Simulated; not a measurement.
# Bi10O10Cl10, PBE: a self-consistent calculation at fixed positions

Program: an electronic-structure code (development build), plane waves with its own PAW datasets. The cell is a slab in vacuum. It was generated, and needn't be a real material.

## Input

Lengths are in Å, energies in eV and positions fractional. Keys for the starting density, mixing and convergence are left out.

```yaml
crystal:
  lattice:
    - [3.892537, 0.0, 0.0]
    - [-0.033226, 7.464244, 0.0]
    - [0.0, 0.0, 27.694911]
  atoms:
    - { symbol: Bi, position: [0.762729, 0.16063, 0.045672] }
    - { symbol: Bi, position: [0.761875, 0.176141, 0.169985] }
    - { symbol: Bi, position: [0.742529, 0.155078, 0.311603] }
    - { symbol: Bi, position: [0.744308, 0.151603, 0.457911] }
    - { symbol: Bi, position: [0.757637, 0.158421, 0.60179] }
    - { symbol: Bi, position: [0.328754, 0.846926, 0.100917] }
    - { symbol: Bi, position: [0.252856, 0.826593, 0.249363] }
    - { symbol: Bi, position: [0.211187, 0.817977, 0.391046] }
    - { symbol: Bi, position: [0.307173, 0.818839, 0.543233] }
    - { symbol: Bi, position: [0.268638, 0.829906, 0.666804] }
    - { symbol: O, position: [0.756402, 0.00057, 0.110372] }
    - { symbol: O, position: [0.71383, 0.000318, 0.250207] }
    - { symbol: O, position: [0.767215, 0.996819, 0.384396] }
    - { symbol: O, position: [0.789036, 0.006045, 0.532778] }
    - { symbol: O, position: [0.779199, 0.017059, 0.674138] }
    - { symbol: O, position: [0.311397, 0.991271, 0.036696] }
    - { symbol: O, position: [0.286537, 0.983009, 0.179218] }
    - { symbol: O, position: [0.302226, 0.021101, 0.319188] }
    - { symbol: O, position: [0.280262, 0.018466, 0.45414] }
    - { symbol: O, position: [0.257828, 0.000946, 0.607512] }
    - { symbol: Cl, position: [0.726187, 0.652495, 0.043219] }
    - { symbol: Cl, position: [0.737604, 0.591953, 0.176918] }
    - { symbol: Cl, position: [0.752928, 0.634991, 0.320946] }
    - { symbol: Cl, position: [0.773793, 0.638774, 0.460158] }
    - { symbol: Cl, position: [0.763293, 0.647338, 0.600175] }
    - { symbol: Cl, position: [0.235752, 0.363058, 0.111119] }
    - { symbol: Cl, position: [0.230945, 0.34019, 0.248807] }
    - { symbol: Cl, position: [0.247958, 0.353788, 0.391327] }
    - { symbol: Cl, position: [0.230477, 0.351246, 0.527811] }
    - { symbol: Cl, position: [0.296859, 0.33999, 0.672221] }
kpoints:
  mp_grid: { grid: [5, 3, 1], shift: [0.0, 0.0, 0.0] }
magnetization:
  spin_polarized: false
scf:
  occupations: { method: fermi_dirac }
  lower_state_search: "off"
hamiltonian:
  pseudopotentials: { kind: paw }
  xc: pbe
basis:
  ecutwfc: 420
```

## Result

- Free energy: -140439.4182 eV per cell, -4681.3139 eV per atom (its zero depends on the PAW datasets)
- Energy extrapolated to zero smearing: -140439.3884 eV per cell
- Valence electrons: 280
- k-points at the start of the run: 8
- Spin: not polarised

Electrons near each atom are the smooth valence density's integral over a sphere (radii in Å: Bi 1.40, O 0.95, Cl 1.28). The spheres may overlap, only waves up to 11 Å⁻¹ are summed, and the values aren't ionic charges.

| Atom | Electrons |
|---|---|
| Bi 1 | 12.68 |
| Bi 2 | 12.63 |
| Bi 3 | 12.94 |
| Bi 4 | 12.71 |
| Bi 5 | 12.68 |
| Bi 6 | 12.89 |
| Bi 7 | 12.57 |
| Bi 8 | 12.57 |
| Bi 9 | 12.57 |
| Bi 10 | 12.65 |
| O 11 | 5.82 |
| O 12 | 5.71 |
| O 13 | 5.65 |
| O 14 | 5.64 |
| O 15 | 5.52 |
| O 16 | 5.65 |
| O 17 | 5.62 |
| O 18 | 5.72 |
| O 19 | 5.69 |
| O 20 | 5.76 |
| Cl 21 | 6.20 |
| Cl 22 | 6.17 |
| Cl 23 | 6.18 |
| Cl 24 | 6.17 |
| Cl 25 | 6.21 |
| Cl 26 | 6.18 |
| Cl 27 | 6.21 |
| Cl 28 | 6.19 |
| Cl 29 | 6.19 |
| Cl 30 | 6.15 |

Long-wave Fourier components of the smooth valence density, as the integral over the cell of the density times exp(-iG·r), in electrons:

| h k l | d, Å | Re | Im |
|---|---|---|---|
| 0 0 1 | 27.695 | -60.4 | -80.1 |
| 0 0 2 | 13.848 | 14.1 | -63.3 |
| 0 0 3 | 9.232 | 15.9 | -6.64 |
| 0 1 0 | 7.464 | 83.4 | -1.46 |
| 0 1 1 | 7.207 | -22.8 | -27.0 |
| 0 1 -1 | 7.207 | -11.7 | 17.3 |
| 0 0 4 | 6.924 | -23.5 | -13.9 |
| 0 1 2 | 6.571 | 4.99 | -21.2 |
| 0 1 -2 | 6.571 | 4.60 | 17.4 |
| 0 1 3 | 5.804 | 8.86 | 2.12 |
| 0 1 -3 | 5.804 | 10.8 | 6.11 |
| 0 0 5 | 5.539 | -4.79 | -28.9 |
| 0 1 4 | 5.076 | -6.12 | -10.5 |
| 0 1 -4 | 5.076 | -8.96 | 4.55 |

This state isn't known to be the ground state.
